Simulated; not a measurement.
# Cl6K2Mn, r2SCAN: a self-consistent calculation at fixed positions

Program: an electronic-structure code (development build), plane waves with its own PAW datasets. The cell is a slab in vacuum. It was generated, and needn't be a real material.

## Input

Lengths are in Å, energies in eV and positions fractional. Keys for the starting density, mixing and convergence are left out.

```yaml
crystal:
  lattice:
    - [6.660106, 0.0, 0.0]
    - [-3.093874, -5.943185, 0.0]
    - [0.0, 0.0, 19.83885574]
  atoms:
    - { symbol: Cl, position: [0.319278, 0.135056, 0.4346859] }
    - { symbol: Cl, position: [0.458087, 0.971506, 0.56891077] }
    - { symbol: Cl, position: [0.994389, 0.506933, 0.56804399] }
    - { symbol: Cl, position: [0.850267, 0.672253, 0.43364861] }
    - { symbol: Cl, position: [0.991295, 0.972638, 0.56829809] }
    - { symbol: Cl, position: [0.320223, 0.680748, 0.43584355] }
    - { symbol: K, position: [0.478642, 0.482351, 0.57154787] }
    - { symbol: K, position: [0.819457, 0.161431, 0.42845213] }
    - { symbol: Mn, position: [0.158202, 0.82401, 0.50247244] }
kpoints:
  mp_grid: { grid: [3, 3, 1], shift: [0.5, 0.5, 0.0] }
magnetization:
  spin_polarized: true
scf:
  occupations: { method: fermi_dirac }
hamiltonian:
  pseudopotentials: { kind: paw }
  xc: r2scan
efield:
  axis: 3
  dipole_correction: true
basis:
  ecutwfc: 500
```

## Result

- Free energy: -13504.7908 eV per cell, -1500.5323 eV per atom (its zero depends on the PAW datasets)
- Energy extrapolated to zero smearing: -13504.7907 eV per cell
- Valence electrons: 75
- k-points at the start of the run: 5
- Spin: collinear
- Total spin moment of the cell: about 3.0 μB

Electrons near each atom are the smooth valence density's integral over a sphere (radii in Å: Cl 1.28, K 1.40, Mn 1.40). The spheres may overlap, only waves up to 11 Å⁻¹ are summed, and the values aren't ionic charges. The spin moments are the program's own, from other spheres that don't overlap.

| Atom | Electrons | Spin moment, μB |
|---|---|---|
| Cl 1 | 6.23 | -0.03 |
| Cl 2 | 6.26 | -0.01 |
| Cl 3 | 6.23 | -0.03 |
| Cl 4 | 6.24 | -0.02 |
| Cl 5 | 6.25 | 0.00 |
| Cl 6 | 6.27 | 0.00 |
| K 7 | 7.79 | 0.00 |
| K 8 | 7.79 | 0.00 |
| Mn 9 | 14.86 | 2.80 |

Long-wave Fourier components of the smooth valence density, as the integral over the cell of the density times exp(-iG·r), in electrons:

| h k l | d, Å | Re | Im |
|---|---|---|---|
| 0 0 1 | 19.839 | -68.6 | 0.61 |
| 0 0 2 | 9.919 | 51.2 | -0.96 |
| 0 0 3 | 6.613 | -28.2 | 0.95 |
| 0 1 0 | 5.943 | 6.93 | 13.3 |
| 1 0 0 | 5.908 | 7.68 | -12.4 |
| 1 -1 0 | 5.711 | -8.03 | -12.9 |
| 0 1 1 | 5.693 | -7.75 | -14.8 |
| 0 1 -1 | 5.693 | -5.73 | -11.4 |
| 1 0 1 | 5.662 | -5.99 | 11.0 |
| 1 0 -1 | 5.662 | -9.09 | 13.5 |
| 1 -1 1 | 5.488 | 8.68 | 14.4 |
| 1 -1 -1 | 5.488 | 6.96 | 10.9 |
| 0 1 2 | 5.098 | 8.03 | 15.5 |
| 0 1 -2 | 5.098 | 4.47 | 9.49 |

This state isn't known to be the ground state.
